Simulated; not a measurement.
# Ga4Mn2Co2, PBEsol with spin-orbit coupling: a self-consistent calculation at fixed positions

Program: an electronic-structure code (development build), plane waves with its own PAW datasets. The cell is strained, with displaced atoms. It was generated, and needn't be a real material.

## Input

Lengths are in Å, energies in eV and positions fractional. Keys for the starting density, mixing and convergence are left out.

```yaml
crystal:
  lattice:
    - [-5.981228, 3.174254, 2.807242]
    - [3.022479, -0.068578, 2.93955]
    - [2.849348, 2.787171, 0.104552]
  atoms:
    - { symbol: Ga, position: [0.119327, 0.387317, 0.326937] }
    - { symbol: Ga, position: [0.570166, 0.804461, 0.89018] }
    - { symbol: Ga, position: [0.355666, 0.202428, 0.094938] }
    - { symbol: Ga, position: [0.860732, 0.643124, 0.591625] }
    - { symbol: Mn, position: [0.240453, 0.699015, 0.746054] }
    - { symbol: Mn, position: [0.749393, 0.253221, 0.276488] }
    - { symbol: Co, position: [0.020048, 0.172851, 0.824506] }
    - { symbol: Co, position: [0.487794, 0.46408, 0.489635] }
kpoints:
  mp_grid: { grid: [3, 5, 5], shift: [0.5, 0.5, 0.5] }
magnetization:
  noncollinear: true
  spin_orbit: true
scf:
  occupations: { method: fermi_dirac }
hamiltonian:
  pseudopotentials: { kind: paw_fr }
  xc: pbesol
basis:
  ecutwfc: 420
```

## Result

- Free energy: -32894.2911 eV per cell, -4111.7864 eV per atom (its zero depends on the PAW datasets)
- Energy extrapolated to zero smearing: -32894.1145 eV per cell
- Valence electrons: 116
- k-points at the start of the run: 38
- Spin: spinor wavefunctions, with every site's spin moment under 0.01 μB

Electrons near each atom are the smooth valence density's integral over a sphere (radii in Å: Ga 1.40, Mn 1.40, Co 1.39). The spheres may overlap, only waves up to 11 Å⁻¹ are summed, and the values aren't ionic charges.

| Atom | Electrons |
|---|---|
| Ga 1 | 13.13 |
| Ga 2 | 12.68 |
| Ga 3 | 12.91 |
| Ga 4 | 12.45 |
| Mn 5 | 15.39 |
| Mn 6 | 14.75 |
| Co 7 | 17.52 |
| Co 8 | 17.16 |

Long-wave Fourier components of the smooth valence density, as its integral over the cell times exp(-iG·r), in electrons:

| h k l | d, Å | Re | Im |
|---|---|---|---|
| 1 0 0 | 6.877 | -1.08 | -6.50 |
| 1 -1 -1 | 3.524 | 6.73 | 5.66 |
| 0 1 0 | 3.512 | -18.3 | -14.5 |
| 1 -1 0 | 3.458 | 6.24 | 13.7 |
| 2 0 0 | 3.439 | 6.66 | -0.92 |
| 0 0 1 | 3.381 | -6.66 | 8.71 |
| 0 1 1 | 3.356 | -2.68 | 2.05 |
| 1 0 -1 | 3.197 | -7.49 | -15.6 |
| 2 -1 -1 | 2.954 | 10.7 | -12.5 |
| 1 0 1 | 2.893 | 5.41 | 0.70 |
| 1 1 0 | 2.877 | 3.39 | -6.83 |
| 2 -1 0 | 2.790 | -1.97 | 5.64 |
| 1 1 1 | 2.679 | 0.78 | -5.08 |
| 2 0 -1 | 2.578 | -1.84 | -16.7 |

A later search on this cell and these settings reached a state 73 meV per atom lower, so the state above isn't the ground state.
